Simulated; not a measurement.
# Fe6I2Te6, a composed functional: a self-consistent calculation at fixed positions

Program: an electronic-structure code (development build), plane waves with its own PAW datasets. The cell is a known structure type with other elements put in, then strained and with its atoms displaced. It was generated, and needn't be a real material.

## Input

Lengths are in Å, energies in eV and positions fractional. Keys for the starting density, mixing and convergence are left out.

```yaml
crystal:
  lattice:
    - [9.766427, 0.191414, 0.105789]
    - [-4.717444, 8.420479, -0.117464]
    - [0.04778, -0.033675, 4.493595]
  atoms:
    - { symbol: Fe, position: [0.189628, 0.155094, 0.226509] }
    - { symbol: Fe, position: [0.980404, 0.171091, 0.713959] }
    - { symbol: Fe, position: [0.834793, 0.990061, 0.325638] }
    - { symbol: Fe, position: [0.804989, 0.824128, 0.761983] }
    - { symbol: Fe, position: [0.966136, 0.813716, 0.290082] }
    - { symbol: Fe, position: [0.113756, 0.943307, 0.762823] }
    - { symbol: I, position: [0.678645, 0.313079, 0.238868] }
    - { symbol: I, position: [0.302054, 0.672739, 0.738064] }
    - { symbol: Te, position: [0.046494, 0.338767, 0.305898] }
    - { symbol: Te, position: [0.68584, 0.02358, 0.713151] }
    - { symbol: Te, position: [0.634342, 0.69857, 0.263439] }
    - { symbol: Te, position: [0.990543, 0.646419, 0.742564] }
    - { symbol: Te, position: [0.314129, 0.950312, 0.248924] }
    - { symbol: Te, position: [0.300564, 0.256078, 0.660764] }
kpoints:
  mp_grid: { grid: [2, 2, 4], shift: [0.5, 0.5, 0.0] }
magnetization:
  spin_polarized: false
scf:
  occupations: { method: fermi_dirac }
  lower_state_search: "off"
hamiltonian:
  pseudopotentials: { kind: paw }
  xc:
    exchange: { pbe: { weight: 1.0, kappa: 0.897, mu: 0.2333 } }
    correlation: pbesol
basis:
  ecutwfc: 420
```

## Result

- Free energy: -84041.1189 eV per cell, -6002.9371 eV per atom (its zero depends on the PAW datasets)
- Energy extrapolated to zero smearing: -84040.7181 eV per cell
- Valence electrons: 226
- k-points at the start of the run: 8
- Spin: not polarised

Electrons near each atom are the smooth valence density's integral over a sphere (radii in Å: Fe 1.40, I 1.40, Te 1.40). The spheres may overlap, only waves up to 11 Å⁻¹ are summed, and the values aren't ionic charges.

| Atom | Electrons |
|---|---|
| Fe 1 | 15.76 |
| Fe 2 | 15.72 |
| Fe 3 | 15.79 |
| Fe 4 | 15.52 |
| Fe 5 | 15.42 |
| Fe 6 | 15.52 |
| I 7 | 15.04 |
| I 8 | 15.06 |
| Te 9 | 14.08 |
| Te 10 | 14.15 |
| Te 11 | 14.04 |
| Te 12 | 14.03 |
| Te 13 | 13.93 |
| Te 14 | 14.22 |

Long-wave Fourier components of the smooth valence density, as its integral over the cell times exp(-iG·r), in electrons:

| h k l | d, Å | Re | Im |
|---|---|---|---|
| 1 0 0 | 8.614 | 51.1 | 1.42 |
| 0 1 0 | 8.511 | 51.3 | 8.05 |
| 1 -1 0 | 8.326 | 37.1 | 4.24 |
| 1 1 0 | 4.991 | -0.48 | 5.58 |
| 2 -1 0 | 4.880 | -1.83 | 2.56 |
| 1 -2 0 | 4.823 | 10.5 | -1.24 |
| 0 0 1 | 4.492 | -23.7 | 0.18 |
| 2 0 0 | 4.307 | -23.6 | -5.67 |
| 0 2 0 | 4.255 | -31.1 | 2.24 |
| 2 -2 0 | 4.163 | -7.08 | 3.56 |
| 1 0 1 | 4.002 | 3.12 | 8.62 |
| 0 1 -1 | 3.999 | 12.5 | 4.25 |
| 1 -1 1 | 3.998 | -21.9 | -18.0 |
| 1 0 -1 | 3.965 | -19.5 | -13.5 |

This state isn't known to be the ground state.
